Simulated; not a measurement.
# Ni2S8Sc4, PBE: a self-consistent calculation at fixed positions

Program: an electronic-structure code (development build), plane waves with its own PAW datasets. The cell is a known structure type with other elements put in, at an estimated volume. It was generated, and needn't be a real material.

## Input

Lengths are in Å, energies in eV and positions fractional. Keys for the starting density, mixing and convergence are left out.

```yaml
crystal:
  lattice:
    - [0.0, 5.192379, 5.192379]
    - [5.192379, 0.0, 5.192379]
    - [5.192379, 5.192379, 0.0]
  atoms:
    - { symbol: Ni, position: [0.0, 0.0, 0.0] }
    - { symbol: Ni, position: [0.25, 0.25, 0.25] }
    - { symbol: S, position: [0.383, 0.383, 0.383] }
    - { symbol: S, position: [0.399, 0.867, 0.867] }
    - { symbol: S, position: [0.383, 0.383, 0.851] }
    - { symbol: S, position: [0.867, 0.399, 0.867] }
    - { symbol: S, position: [0.851, 0.383, 0.383] }
    - { symbol: S, position: [0.867, 0.867, 0.867] }
    - { symbol: S, position: [0.383, 0.851, 0.383] }
    - { symbol: S, position: [0.867, 0.867, 0.399] }
    - { symbol: Sc, position: [0.625, 0.625, 0.625] }
    - { symbol: Sc, position: [0.125, 0.625, 0.625] }
    - { symbol: Sc, position: [0.625, 0.625, 0.125] }
    - { symbol: Sc, position: [0.625, 0.125, 0.625] }
kpoints:
  mp_grid: { grid: [3, 3, 3], shift: [0.0, 0.0, 0.0] }
magnetization:
  spin_polarized: false
scf:
  occupations: { method: fermi_dirac }
  lower_state_search: "off"
hamiltonian:
  pseudopotentials: { kind: paw }
  xc: pbe
basis:
  ecutwfc: 420
```

## Result

- Free energy: -27457.2891 eV per cell, -1961.2349 eV per atom (its zero depends on the PAW datasets)
- Energy extrapolated to zero smearing: -27457.0620 eV per cell
- Valence electrons: 128
- k-points at the start of the run: 4
- Spin: not polarised

Electrons near each atom are the smooth valence density's integral over a sphere (radii in Å: Ni 1.38, S 1.32, Sc 1.40). The spheres may overlap, only waves up to 11 Å⁻¹ are summed, and the values aren't ionic charges.

| Atom | Electrons |
|---|---|
| Ni 1 | 17.28 |
| Ni 2 | 17.28 |
| S 3 | 5.44 |
| S 4 | 5.44 |
| S 5 | 5.44 |
| S 6 | 5.44 |
| S 7 | 5.44 |
| S 8 | 5.44 |
| S 9 | 5.44 |
| S 10 | 5.44 |
| Sc 11 | 9.77 |
| Sc 12 | 9.77 |
| Sc 13 | 9.77 |
| Sc 14 | 9.77 |

Long-wave Fourier components of the smooth valence density, as its integral over the cell times exp(-iG·r), in electrons:

| h k l | d, Å | Re | Im |
|---|---|---|---|
| 0 0 1 | 5.996 | 1.41 | -1.41 |
| 0 1 0 | 5.996 | 1.41 | -1.41 |
| 1 0 0 | 5.996 | 1.41 | -1.41 |
| 1 1 1 | 5.996 | 1.41 | 1.41 |
| 0 1 -1 | 3.672 | 29.6 | 0.00 |
| 1 0 -1 | 3.672 | 29.6 | 0.00 |
| 1 1 2 | 3.672 | 29.6 | 0.00 |
| 1 2 1 | 3.672 | 29.6 | 0.00 |
| 1 -1 0 | 3.672 | 29.6 | 0.00 |
| 2 1 1 | 3.672 | 29.6 | 0.00 |
| 0 1 2 | 3.131 | 22.6 | 22.6 |
| 0 2 1 | 3.131 | 22.6 | 22.6 |
| 1 0 2 | 3.131 | 22.6 | 22.6 |
| 1 1 -1 | 3.131 | 22.6 | -22.6 |

This state isn't known to be the ground state.
